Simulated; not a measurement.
# Pd5Ce, a composed functional: a self-consistent calculation at fixed positions

Program: an electronic-structure code (development build), plane waves with its own PAW datasets. The cell matches entry 1525516 of the Crystallography Open Database, at 1.004 times its volume per atom.

## Input

Lengths are in Å, energies in eV and positions fractional. Keys for the starting density, mixing and convergence are left out.

```yaml
crystal:
  lattice:
    - [5.37937763, 0.0, 0.0]
    - [-2.68968882, 4.65867319, 0.0]
    - [0.0, 0.0, 4.18195801]
  atoms:
    - { symbol: Pd, position: [0.3333, 0.6667, 0.0] }
    - { symbol: Pd, position: [0.6666, 0.3333, 0.0] }
    - { symbol: Ce, position: [0.0, 0.0, 0.0] }
    - { symbol: Pd, position: [0.5, 0.0, 0.5] }
    - { symbol: Pd, position: [0.5, 0.5, 0.5] }
    - { symbol: Pd, position: [0.0, 0.5, 0.5] }
kpoints:
  mp_grid: { grid: [4, 4, 4], shift: [0.0, 0.0, 0.0] }
magnetization:
  spin_polarized: false
scf:
  occupations: { method: fermi_dirac }
  lower_state_search: standard
hamiltonian:
  pseudopotentials: { kind: paw }
  xc: { exchange: r2scan, correlation: pbe }
basis:
  ecutwfc: 500
```

## Result

- Free energy: -41518.3908 eV per cell, -6919.7318 eV per atom (its zero depends on the PAW datasets)
- Energy extrapolated to zero smearing: -41518.2510 eV per cell
- Valence electrons: 102
- k-points at the start of the run: 21
- Spin: not polarised

Electrons near each atom are the smooth valence density's integral over a sphere (radii in Å: Pd 1.40, Ce 1.40). The spheres may overlap, only waves up to 11 Å⁻¹ are summed, and the values aren't ionic charges.

| Atom | Electrons |
|---|---|
| Pd 1 | 17.55 |
| Pd 2 | 17.55 |
| Ce 3 | 9.20 |
| Pd 4 | 17.53 |
| Pd 5 | 17.53 |
| Pd 6 | 17.53 |

Long-wave Fourier components of the smooth valence density, as the integral over the cell of the density times exp(-iG·r), in electrons:

| h k l | d, Å | Re | Im |
|---|---|---|---|
| 1 0 0 | 4.659 | -22.2 | 0.00 |
| 1 -1 0 | 4.659 | -22.2 | 0.00 |
| 0 1 0 | 4.659 | -22.2 | 0.00 |
| 0 0 1 | 4.182 | -7.26 | 0.00 |
| 1 0 1 | 3.112 | 4.78 | 0.00 |
| 1 0 -1 | 3.112 | 4.78 | 0.00 |
| 1 -1 1 | 3.112 | 4.78 | 0.00 |
| 1 -1 -1 | 3.112 | 4.78 | 0.00 |
| 0 1 1 | 3.112 | 4.79 | 0.00 |
| 0 1 -1 | 3.112 | 4.79 | 0.00 |
| 2 -1 0 | 2.690 | 14.1 | 0.01 |
| 1 1 0 | 2.690 | 14.1 | 0.01 |
| 1 -2 0 | 2.690 | 14.1 | 0.01 |
| 2 0 0 | 2.329 | 20.7 | -0.01 |

This state isn't known to be the ground state. Spin polarisation was switched off, and a magnetic state may lie much lower.
